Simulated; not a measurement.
# CeAs, a composed functional: a self-consistent calculation at fixed positions

Program: an electronic-structure code (development build), plane waves with its own PAW datasets. The cell matches entry 9008610 of the Crystallography Open Database, at 0.965 times its volume per atom.

## Input

Lengths are in Å, energies in eV and positions fractional. Keys for the starting density, mixing and convergence are left out.

```yaml
crystal:
  lattice:
    - [0.0, 2.99446599, 2.99446599]
    - [2.99446599, 0.0, 2.99446599]
    - [2.99446599, 2.99446599, 0.0]
  atoms:
    - { symbol: Ce, position: [0.0, 0.0, 0.0] }
    - { symbol: As, position: [0.5, 0.5, 0.5] }
kpoints:
  mp_grid: { grid: [3, 3, 3], shift: [0, 0, 0] }
magnetization:
  spin_polarized: false
scf:
  occupations: { method: gaussian, width: 0.0108 }
hamiltonian:
  pseudopotentials: { kind: paw }
  xc:
    exchange: pbe
    correlation: pbe
    exx: { coeff: 0.446, omega: 0.115 }
basis:
  ecutwfc: 420
```

## Result

The hybrid ran on the mesh above. Its free energy and density were then corrected to a 5×5×5 mesh, by adding the change that a PBE run showed between the two meshes.

- Free energy: -11442.4535 eV per cell, -5721.2267 eV per atom (its zero depends on the PAW datasets)
- Valence electrons: 27
- Spin: not polarised

Electrons near each atom are the smooth valence density's integral over a sphere (radii in Å: Ce 1.40, As 1.40). The spheres may overlap, only waves up to 11 Å⁻¹ are summed, and the values aren't ionic charges.

| Atom | Electrons |
|---|---|
| Ce 1 | 9.11 |
| As 2 | 14.27 |

Long-wave Fourier components of the smooth valence density, as its integral over the cell times exp(-iG·r), in electrons:

| h k l | d, Å | Re | Im |
|---|---|---|---|
| 0 0 1 | 3.458 | -5.58 | 0.00 |
| 0 1 0 | 3.458 | -5.58 | 0.00 |
| 1 0 0 | 3.458 | -5.58 | 0.00 |
| 1 1 1 | 3.458 | -5.58 | 0.00 |
| 0 1 1 | 2.994 | 14.4 | 0.00 |
| 1 0 1 | 2.994 | 14.4 | 0.00 |
| 1 1 0 | 2.994 | 14.4 | 0.00 |
| 0 1 -1 | 2.117 | 9.31 | 0.00 |
| 1 0 -1 | 2.117 | 9.31 | 0.00 |
| 1 1 2 | 2.117 | 9.33 | 0.00 |
| 1 -1 0 | 2.117 | 9.31 | 0.00 |
| 1 2 1 | 2.117 | 9.33 | 0.00 |
| 2 1 1 | 2.117 | 9.33 | 0.00 |
| 0 1 2 | 1.806 | -5.55 | 0.00 |

A later search on this cell and these settings reached a lower state, so the state above isn't the ground state.
